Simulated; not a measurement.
# Se4Cu2Al2, PBE +U: a self-consistent calculation at fixed positions

Program: an electronic-structure code (development build), plane waves with its own PAW datasets. The cell is strained, with displaced atoms. It was generated, and needn't be a real material.

## Input

Lengths are in Å, energies in eV and positions fractional. Keys for the starting density, mixing and convergence are left out.

```yaml
crystal:
  lattice:
    - [0.006297, 5.7862, -0.022188]
    - [5.839895, 0.006297, 0.029964]
    - [2.893964, 2.91782, -5.616827]
  atoms:
    - { symbol: Se, position: [0.325689, 0.354247, 0.745032] }
    - { symbol: Se, position: [0.673259, 0.119806, 0.203505] }
    - { symbol: Se, position: [0.927632, 0.878058, 0.722658] }
    - { symbol: Se, position: [0.114189, 0.689301, 0.265578] }
    - { symbol: Cu, position: [0.024375, 0.996021, 0.965917] }
    - { symbol: Cu, position: [0.729989, 0.242986, 0.509332] }
    - { symbol: Al, position: [0.53476, 0.538985, 0.963936] }
    - { symbol: Al, position: [0.252902, 0.759845, 0.518304] }
kpoints:
  mp_grid: { grid: [4, 4, 3], shift: [0.0, 0.0, 0.5] }
magnetization:
  spin_polarized: true
scf:
  occupations: { method: fermi_dirac, width: 0.0776 }
hamiltonian:
  pseudopotentials: { kind: paw }
  xc: pbe
  hubbard:
    projectors: all-electron-atomic
    sites: [{ species: Cu, l: d, u_eff: 6.67 }]
basis:
  ecutwfc: 420
```

## Result

- Free energy: -36203.6805 eV per cell, -4525.4601 eV per atom (its zero depends on the PAW datasets)
- Energy extrapolated to zero smearing: -36203.6804 eV per cell
- Valence electrons: 108
- k-points at the start of the run: 26
- Spin: collinear, with every site's spin moment under 0.01 μB

Electrons near each atom are the smooth valence density's integral over a sphere (radii in Å: Se 1.40, Cu 1.40, Al 1.40). The spheres may overlap, only waves up to 11 Å⁻¹ are summed, and the values aren't ionic charges.

| Atom | Electrons |
|---|---|
| Se 1 | 15.20 |
| Se 2 | 15.02 |
| Se 3 | 15.34 |
| Se 4 | 15.04 |
| Cu 5 | 18.95 |
| Cu 6 | 18.28 |
| Al 7 | 1.72 |
| Al 8 | 2.45 |

Long-wave Fourier components of the smooth valence density, as the integral over the cell of the density times exp(-iG·r), in electrons:

| h k l | d, Å | Re | Im |
|---|---|---|---|
| 0 0 1 | 5.620 | -0.62 | 5.64 |
| 0 1 0 | 5.204 | 23.0 | -12.8 |
| 1 0 1 | 5.161 | 21.1 | -9.07 |
| 0 1 1 | 5.160 | 22.4 | 11.2 |
| 1 0 0 | 5.128 | 23.4 | 10.1 |
| 1 1 1 | 4.115 | 0.28 | -9.14 |
| 1 -1 0 | 4.106 | 0.94 | -7.54 |
| 1 -1 1 | 3.336 | 27.2 | 46.3 |
| 1 1 0 | 3.323 | 37.3 | 43.9 |
| 1 1 2 | 3.317 | 34.2 | -37.6 |
| 1 -1 -1 | 3.295 | 26.1 | -44.4 |
| 0 1 -1 | 3.168 | 10.2 | 10.0 |
| 1 0 2 | 3.156 | 13.2 | 24.1 |
| 0 1 2 | 3.139 | 4.31 | -17.8 |

This state isn't known to be the ground state.
